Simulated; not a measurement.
# Te2LuBi, r2SCAN: a self-consistent calculation at fixed positions

Program: an electronic-structure code (development build), plane waves with its own PAW datasets. The cell is a known structure type with other elements put in, then strained and with its atoms displaced. It was generated, and needn't be a real material.

## Input

Lengths are in Å, energies in eV and positions fractional. Keys for the starting density, mixing and convergence are left out.

```yaml
crystal:
  lattice:
    - [4.249735, 0.000398, 0.00012]
    - [-2.124523, 3.679359, -0.000293]
    - [-1.0e-06, -2.453549, 8.098316]
  atoms:
    - { symbol: Te, position: [0.20015, 0.486345, 0.685255] }
    - { symbol: Te, position: [0.732527, 0.464219, 0.30807] }
    - { symbol: Lu, position: [0.536468, 0.026631, 0.501052] }
    - { symbol: Bi, position: [0.985839, 0.013223, 0.975816] }
kpoints:
  mp_grid: { grid: [5, 5, 3], shift: [0.0, 0.5, 0.0] }
magnetization:
  spin_polarized: false
scf:
  occupations: { method: fermi_dirac, width: 0.0767 }
  lower_state_search: "off"
hamiltonian:
  pseudopotentials: { kind: paw }
  xc: r2scan
basis:
  ecutwfc: 500
```

## Result

- Free energy: -41145.8566 eV per cell, -10286.4642 eV per atom (its zero depends on the PAW datasets)
- Energy extrapolated to zero smearing: -41145.8273 eV per cell
- Valence electrons: 72
- k-points at the start of the run: 38
- Spin: not polarised

Electrons near each atom are the smooth valence density's integral over a sphere (radii in Å: Te 1.40, Lu 1.40, Bi 1.40). The spheres may overlap, only waves up to 11 Å⁻¹ are summed, and the values aren't ionic charges.

| Atom | Electrons |
|---|---|
| Te 1 | 14.31 |
| Te 2 | 14.30 |
| Lu 3 | 23.05 |
| Bi 4 | 12.60 |

Long-wave Fourier components of the smooth valence density, as its integral over the cell times exp(-iG·r), in electrons:

| h k l | d, Å | Re | Im |
|---|---|---|---|
| 0 0 1 | 8.098 | -21.1 | 1.92 |
| 0 0 2 | 4.049 | 12.9 | 2.11 |
| 1 0 0 | 3.639 | -6.96 | 5.66 |
| 1 -1 0 | 3.638 | -13.4 | 2.54 |
| 0 1 -1 | 3.638 | -0.05 | 2.17 |
| 1 0 -1 | 3.522 | 7.09 | -8.64 |
| 1 -1 1 | 3.522 | 9.13 | 0.21 |
| 0 1 0 | 3.521 | 6.31 | -7.21 |
| 1 0 1 | 3.148 | 41.9 | 1.83 |
| 0 1 -2 | 3.147 | 37.9 | -4.35 |
| 1 -1 -1 | 3.147 | 45.1 | -0.14 |
| 1 0 -2 | 2.934 | 2.26 | 4.00 |
| 1 -1 2 | 2.934 | 4.80 | 6.24 |
| 0 1 1 | 2.933 | -3.38 | 4.52 |

This state isn't known to be the ground state.
